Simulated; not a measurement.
# Bi2Na6, r2SCAN: a self-consistent calculation at fixed positions

Program: an electronic-structure code (development build), plane waves with its own PAW datasets. The cell matches entry 1010291 of the Crystallography Open Database, at 1.010 times its volume per atom.

## Input

Lengths are in Å, energies in eV and positions fractional. Keys for the starting density, mixing and convergence are left out.

```yaml
crystal:
  lattice:
    - [5.465679, 0.0, 0.0]
    - [-2.732839, 4.73342, 0.0]
    - [0.0, 0.0, 9.686331]
  atoms:
    - { symbol: Bi, position: [0.3333, 0.6667, 0.25] }
    - { symbol: Bi, position: [0.6666, 0.3333, 0.75] }
    - { symbol: Na, position: [0.0, 0.0, 0.25] }
    - { symbol: Na, position: [0.0, 0.0, 0.75] }
    - { symbol: Na, position: [0.3333, 0.6667, 0.583] }
    - { symbol: Na, position: [0.6666, 0.3333, 0.083] }
    - { symbol: Na, position: [0.3333, 0.6667, 0.917] }
    - { symbol: Na, position: [0.6667, 0.3334, 0.417] }
kpoints:
  mp_grid: { grid: [4, 4, 2], shift: [0.0, 0.0, 0.0] }
magnetization:
  spin_polarized: false
scf:
  occupations: { method: gaussian, width: 0.0223 }
  lower_state_search: "off"
hamiltonian:
  pseudopotentials: { kind: paw }
  xc: r2scan
basis:
  ecutwfc: 500
```

## Result

- Free energy: -33757.8233 eV per cell, -4219.7279 eV per atom (its zero depends on the PAW datasets)
- Energy extrapolated to zero smearing: -33757.8233 eV per cell
- Valence electrons: 84
- k-points at the start of the run: 20
- Spin: not polarised

Electrons near each atom are the smooth valence density's integral over a sphere (radii in Å: Bi 1.40, Na 1.40). The spheres may overlap, only waves up to 11 Å⁻¹ are summed, and the values aren't ionic charges.

| Atom | Electrons |
|---|---|
| Bi 1 | 12.95 |
| Bi 2 | 12.95 |
| Na 3 | 8.26 |
| Na 4 | 8.26 |
| Na 5 | 8.21 |
| Na 6 | 8.21 |
| Na 7 | 8.21 |
| Na 8 | 8.21 |

Long-wave Fourier components of the smooth valence density, as its integral over the cell times exp(-iG·r), in electrons:

| h k l | d, Å | Re | Im |
|---|---|---|---|
| 0 0 2 | 4.843 | -23.4 | 0.00 |
| 0 1 0 | 4.733 | -11.6 | 0.00 |
| 1 0 0 | 4.733 | -11.6 | -0.01 |
| 1 -1 0 | 4.733 | -11.6 | -0.01 |
| 0 1 1 | 4.253 | 5.86 | 0.00 |
| 0 1 -1 | 4.253 | -5.85 | 0.00 |
| 1 0 1 | 4.253 | -5.85 | -0.01 |
| 1 0 -1 | 4.253 | 5.85 | 0.00 |
| 1 -1 1 | 4.253 | 5.85 | 0.00 |
| 1 -1 -1 | 4.253 | -5.85 | 0.00 |
| 0 1 2 | 3.385 | -12.0 | 0.00 |
| 0 1 -2 | 3.385 | -12.0 | 0.00 |
| 1 0 2 | 3.385 | -12.0 | 0.00 |
| 1 0 -2 | 3.385 | -12.0 | 0.00 |

This state isn't known to be the ground state.
